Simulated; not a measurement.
# Nd4Sn2Zn10, r2SCAN +U: a self-consistent calculation at fixed positions

Program: an electronic-structure code (development build), plane waves with its own PAW datasets. The cell matches entry 4335665 of the Crystallography Open Database, at 1.020 times its volume per atom.

## Input

Lengths are in Å, energies in eV and positions fractional. Keys for the starting density, mixing and convergence are left out.

```yaml
crystal:
  lattice:
    - [4.479577, 0.0, 0.0]
    - [2.239788, -8.310987, 0.0]
    - [0.0, 0.0, -9.127488]
  atoms:
    - { symbol: Nd, position: [0.79598, 0.40804, 0.75] }
    - { symbol: Nd, position: [0.20402, 0.59196, 0.25] }
    - { symbol: Nd, position: [0.0, 0.0, 0.0] }
    - { symbol: Nd, position: [0.0, 0.0, 0.5] }
    - { symbol: Sn, position: [0.44534, 0.10932, 0.75] }
    - { symbol: Sn, position: [0.55466, 0.89068, 0.25] }
    - { symbol: Zn, position: [0.18592, 0.62816, 0.89153] }
    - { symbol: Zn, position: [0.81408, 0.37184, 0.39153] }
    - { symbol: Zn, position: [0.81408, 0.37184, 0.10847] }
    - { symbol: Zn, position: [0.18592, 0.62816, 0.60847] }
    - { symbol: Zn, position: [0.34439, 0.31122, 0.98261] }
    - { symbol: Zn, position: [0.65561, 0.68878, 0.48261] }
    - { symbol: Zn, position: [0.65561, 0.68878, 0.01739] }
    - { symbol: Zn, position: [0.34439, 0.31122, 0.51739] }
    - { symbol: Zn, position: [0.60514, 0.78972, 0.75] }
    - { symbol: Zn, position: [0.39486, 0.21028, 0.25] }
kpoints:
  mp_grid: { grid: [4, 2, 2], shift: [0.0, 0.5, 0.5] }
magnetization:
  spin_polarized: false
scf:
  occupations: { method: fermi_dirac }
hamiltonian:
  pseudopotentials: { kind: paw }
  xc: r2scan
  hubbard:
    projectors: all-electron-ortho-atomic
    sites: [{ species: Nd, l: f, u_eff: 5.35 }]
basis:
  ecutwfc: 500
```

## Result

- Free energy: -74704.2110 eV per cell, -4669.0132 eV per atom (its zero depends on the PAW datasets)
- Energy extrapolated to zero smearing: -74703.9736 eV per cell
- Valence electrons: 204
- k-points at the start of the run: 8 (the crystal's symmetry wasn't imposed)
- Spin: not polarised

Electrons near each atom are the smooth valence density's integral over a sphere (radii in Å: Nd 1.40, Sn 1.40, Zn 1.40). The spheres may overlap, only waves up to 11 Å⁻¹ are summed, and the values aren't ionic charges.

| Atom | Electrons |
|---|---|
| Nd 1 | 11.60 |
| Nd 2 | 11.60 |
| Nd 3 | 11.51 |
| Nd 4 | 11.51 |
| Sn 5 | 12.45 |
| Sn 6 | 12.45 |
| Zn 7 | 11.35 |
| Zn 8 | 11.35 |
| Zn 9 | 11.35 |
| Zn 10 | 11.35 |
| Zn 11 | 11.39 |
| Zn 12 | 11.39 |
| Zn 13 | 11.39 |
| Zn 14 | 11.39 |
| Zn 15 | 11.25 |
| Zn 16 | 11.25 |

Eigenvalues of the Hubbard occupation matrices (for one spin):

- Nd 1 4f: 0.00 0.01 0.01 0.01 0.01 0.77 0.99
- Nd 2 4f: 0.00 0.01 0.01 0.01 0.01 0.77 0.99
- Nd 3 4f: 0.00 0.00 0.00 0.00 0.00 0.81 0.98
- Nd 4 4f: 0.00 0.00 0.00 0.00 0.00 0.81 0.98

Long-wave Fourier components of the smooth valence density, as its integral over the cell times exp(-iG·r), in electrons:

| h k l | d, Å | Re | Im |
|---|---|---|---|
| 0 1 0 | 8.311 | -19.0 | 0.00 |
| 0 1 1 | 6.145 | -8.70 | 0.00 |
| 0 1 -1 | 6.145 | 8.70 | 0.00 |
| 0 0 2 | 4.564 | 5.94 | 0.00 |
| 1 0 0 | 4.325 | -18.2 | 0.00 |
| 1 1 0 | 4.325 | -18.2 | 0.00 |
| 0 2 0 | 4.155 | -17.6 | 0.00 |
| 0 1 2 | 4.000 | -7.82 | 0.00 |
| 0 1 -2 | 4.000 | -7.82 | 0.00 |
| 1 0 1 | 3.909 | 4.09 | 0.00 |
| 1 0 -1 | 3.909 | -4.09 | 0.00 |
| 1 1 1 | 3.909 | -4.13 | -0.01 |
| 1 1 -1 | 3.909 | 4.13 | -0.01 |
| 0 2 1 | 3.782 | 15.8 | 0.00 |

This state isn't known to be the ground state.
